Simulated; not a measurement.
# Cu2O4H4, PBE +U: a self-consistent calculation at fixed positions

Program: an electronic-structure code (development build), plane waves with its own PAW datasets. The cell is a known structure type with other elements put in, at an estimated volume. It was generated, and needn't be a real material.

## Input

Lengths are in Å, energies in eV and positions fractional. Keys for the starting density, mixing and convergence are left out.

```yaml
crystal:
  lattice:
    - [0.0, 5.310704, 0.0]
    - [-1.533069, 2.655352, 4.650929]
    - [1.533069, 2.655352, 4.650929]
  symmetry: { detect: false, time_reversal: true }
  atoms:
    - { symbol: Cu, position: [0.0, 0.0, 0.0], spin: 1.0 }
    - { symbol: Cu, position: [0.5, 0.5, 0.5], spin: 1.0 }
    - { symbol: O, position: [0.22255, 0.11085, 0.11075] }
    - { symbol: O, position: [0.72255, 0.61085, 0.61075] }
    - { symbol: O, position: [0.27745, 0.38915, 0.38925] }
    - { symbol: O, position: [0.77745, 0.88915, 0.88925] }
    - { symbol: H, position: [0.1182, 0.2152, 0.2151] }
    - { symbol: H, position: [0.6182, 0.7152, 0.7151] }
    - { symbol: H, position: [0.3818, 0.2848, 0.2849] }
    - { symbol: H, position: [0.8818, 0.7848, 0.7849] }
kpoints:
  mp_grid: { grid: [4, 6, 6], shift: [0.0, 0.5, 0.5] }
magnetization:
  spin_polarized: true
scf:
  occupations: { method: fermi_dirac }
  lower_state_search: standard
hamiltonian:
  pseudopotentials: { kind: paw }
  xc: pbe
  hubbard:
    projectors: all-electron-ortho-atomic
    sites: [{ species: Cu, l: d, u_eff: 5.73 }]
    double_counting: amf
basis:
  ecutwfc: 420
```

## Result

- Free energy: -15582.2467 eV per cell, -1558.2247 eV per atom (its zero depends on the PAW datasets)
- Energy extrapolated to zero smearing: -15582.2467 eV per cell
- Valence electrons: 66
- k-points at the start of the run: 72
- Spin: collinear
- Total spin moment of the cell: about 2.0 μB

Electrons near each atom are the smooth valence density's integral over a sphere (radii in Å: Cu 1.40, O 0.95, H 0.66). The spheres may overlap, only waves up to 11 Å⁻¹ are summed, and the values aren't ionic charges. The spin moments are the program's own, from other spheres that don't overlap.

| Atom | Electrons | Spin moment, μB |
|---|---|---|
| Cu 1 | 18.85 | 0.86 |
| Cu 2 | 18.85 | 0.86 |
| O 3 | 5.91 | 0.02 |
| O 4 | 5.91 | 0.02 |
| O 5 | 5.91 | 0.02 |
| O 6 | 5.91 | 0.02 |
| H 7 | 1.06 | 0.00 |
| H 8 | 1.06 | 0.00 |
| H 9 | 1.06 | 0.00 |
| H 10 | 1.06 | 0.00 |

Long-wave Fourier components of the smooth valence density, as its integral over the cell times exp(-iG·r), in electrons:

| h k l | d, Å | Re | Im |
|---|---|---|---|
| 0 1 1 | 4.651 | 34.5 | 0.00 |
| 0 0 1 | 2.912 | 0.03 | 0.00 |
| 0 1 0 | 2.912 | -0.03 | 0.00 |
| 1 1 0 | 2.655 | 18.0 | 0.00 |
| 1 0 1 | 2.655 | 18.0 | 0.00 |
| 2 1 1 | 2.655 | 18.0 | 0.00 |
| 0 2 2 | 2.325 | 12.1 | 0.00 |
| 1 0 -1 | 2.306 | 37.5 | 0.00 |
| 1 1 2 | 2.306 | 11.5 | 0.00 |
| 1 2 1 | 2.306 | 11.5 | 0.00 |
| 1 -1 0 | 2.306 | 37.5 | 0.00 |
| 2 0 0 | 2.306 | 11.6 | 0.00 |
| 2 2 2 | 2.306 | 37.3 | 0.00 |
| 0 2 1 | 2.180 | -0.14 | 0.00 |

This state isn't known to be the ground state.
